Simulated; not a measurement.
# Se2YRb, r2SCAN0: a self-consistent calculation at fixed positions

Program: an electronic-structure code (development build), plane waves with its own PAW datasets. The cell is a known structure type with other elements put in, then strained and with its atoms displaced. It was generated, and needn't be a real material.

## Input

Lengths are in Å, energies in eV and positions fractional. Keys for the starting density, mixing and convergence are left out.

```yaml
crystal:
  lattice:
    - [2.133334, 3.654149, 0.064632]
    - [-2.091982, 3.630275, 0.049315]
    - [0.014427, -2.30698, 7.656287]
  atoms:
    - { symbol: Se, position: [0.232612, 0.233301, 0.729947] }
    - { symbol: Se, position: [0.786991, 0.781797, 0.323497] }
    - { symbol: "Y", position: [0.424298, 0.522802, 0.495872] }
    - { symbol: Rb, position: [0.983965, 0.014898, 0.988817] }
kpoints:
  mp_grid: { grid: [3, 3, 2], shift: [0, 0, 0] }
magnetization:
  spin_polarized: false
scf:
  occupations: { method: fermi_dirac }
hamiltonian:
  pseudopotentials: { kind: paw }
  xc: r2scan0
basis:
  ecutwfc: 500
```

## Result

The hybrid ran on the mesh above. Its free energy and density were then corrected to a 5×5×3 mesh, by adding the change that an r2SCAN run showed between the two meshes.

- Free energy: -18099.7194 eV per cell, -4524.9299 eV per atom (its zero depends on the PAW datasets)
- Valence electrons: 52
- k-points at the start of the run: 10
- Spin: not polarised

Electrons near each atom are the smooth valence density's integral over a sphere (radii in Å: Se 1.40, Y 1.40, Rb 1.40). The spheres may overlap, only waves up to 11 Å⁻¹ are summed, and the values aren't ionic charges.

| Atom | Electrons |
|---|---|
| Se 1 | 15.16 |
| Se 2 | 15.27 |
| Y 3 | 8.77 |
| Rb 4 | 7.52 |

Long-wave Fourier components of the smooth valence density, as its integral over the cell times exp(-iG·r), in electrons:

| h k l | d, Å | Re | Im |
|---|---|---|---|
| 0 0 1 | 7.691 | -10.3 | 1.84 |
| 0 0 2 | 3.846 | -7.94 | 8.00 |
| 1 0 0 | 3.639 | 3.81 | -2.61 |
| 0 1 0 | 3.598 | 2.69 | 0.24 |
| 1 1 -1 | 3.579 | -1.50 | -2.23 |
| 1 1 0 | 3.504 | -12.0 | 4.53 |
| 1 0 -1 | 3.477 | -13.3 | 0.29 |
| 0 1 -1 | 3.459 | -12.8 | -4.67 |
| 1 0 1 | 3.129 | 28.7 | -1.29 |
| 0 1 1 | 3.090 | 29.4 | -5.07 |
| 1 1 -2 | 3.036 | 30.1 | 5.73 |
| 1 1 1 | 2.903 | 11.2 | -4.89 |
| 1 0 -2 | 2.843 | 7.69 | 0.12 |
| 0 1 -2 | 2.843 | 7.56 | 2.62 |

This state isn't known to be the ground state.
